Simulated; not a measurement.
# TlAg2F6Bi, a composed functional: a self-consistent calculation at fixed positions

Program: an electronic-structure code (development build), plane waves with its own PAW datasets. The cell is a known structure type with other elements put in, at an estimated volume. It was generated, and needn't be a real material.

## Input

Lengths are in Å, energies in eV and positions fractional. Keys for the starting density, mixing and convergence are left out.

```yaml
crystal:
  lattice:
    - [0.0, 4.401244, 4.401244]
    - [4.401244, 0.0, 4.401244]
    - [4.401244, 4.401244, 0.0]
  atoms:
    - { symbol: Tl, position: [0.5, 0.5, 0.5] }
    - { symbol: Ag, position: [0.25, 0.25, 0.25] }
    - { symbol: Ag, position: [0.75, 0.75, 0.75] }
    - { symbol: F, position: [0.77, 0.23, 0.23] }
    - { symbol: F, position: [0.23, 0.77, 0.23] }
    - { symbol: F, position: [0.23, 0.77, 0.77] }
    - { symbol: F, position: [0.77, 0.23, 0.77] }
    - { symbol: F, position: [0.23, 0.23, 0.77] }
    - { symbol: F, position: [0.77, 0.77, 0.23] }
    - { symbol: Bi, position: [0.0, 0.0, 0.0] }
kpoints:
  mp_grid: { grid: [4, 4, 4], shift: [0.0, 0.0, 0.0] }
magnetization:
  spin_polarized: false
scf:
  occupations: { method: fermi_dirac }
  lower_state_search: "off"
hamiltonian:
  pseudopotentials: { kind: paw }
  xc:
    exchange: { pbe: { weight: 1.0, kappa: 0.718, mu: 0.2311 } }
    correlation: lda
basis:
  ecutwfc: 420
```

## Result

- Free energy: -44273.0749 eV per cell, -4427.3075 eV per atom (its zero depends on the PAW datasets)
- Energy extrapolated to zero smearing: -44273.0321 eV per cell
- Valence electrons: 108
- k-points at the start of the run: 8
- Spin: not polarised

Electrons near each atom are the smooth valence density's integral over a sphere (radii in Å: Tl 1.40, Ag 1.40, F 0.96, Bi 1.40). The spheres may overlap, only waves up to 11 Å⁻¹ are summed, and the values aren't ionic charges.

| Atom | Electrons |
|---|---|
| Tl 1 | 11.28 |
| Ag 2 | 17.70 |
| Ag 3 | 17.70 |
| F 4 | 6.76 |
| F 5 | 6.76 |
| F 6 | 6.76 |
| F 7 | 6.76 |
| F 8 | 6.76 |
| F 9 | 6.76 |
| Bi 10 | 13.41 |

Long-wave Fourier components of the smooth valence density, as its integral over the cell times exp(-iG·r), in electrons:

| h k l | d, Å | Re | Im |
|---|---|---|---|
| 0 0 1 | 5.082 | 6.15 | 0.00 |
| 0 1 0 | 5.082 | 6.15 | 0.00 |
| 1 0 0 | 5.082 | 6.15 | 0.00 |
| 1 1 1 | 5.082 | 6.15 | 0.00 |
| 0 1 1 | 4.401 | 2.15 | 0.00 |
| 1 0 1 | 4.401 | 2.15 | 0.00 |
| 1 1 0 | 4.401 | 2.15 | 0.00 |
| 0 1 -1 | 3.112 | 30.8 | 0.00 |
| 1 0 -1 | 3.112 | 30.8 | 0.00 |
| 1 1 2 | 3.112 | 30.8 | 0.00 |
| 1 2 1 | 3.112 | 30.8 | 0.00 |
| 1 -1 0 | 3.112 | 30.8 | 0.00 |
| 2 1 1 | 3.112 | 30.8 | 0.00 |
| 0 1 2 | 2.654 | -0.37 | 0.00 |

This state isn't known to be the ground state.
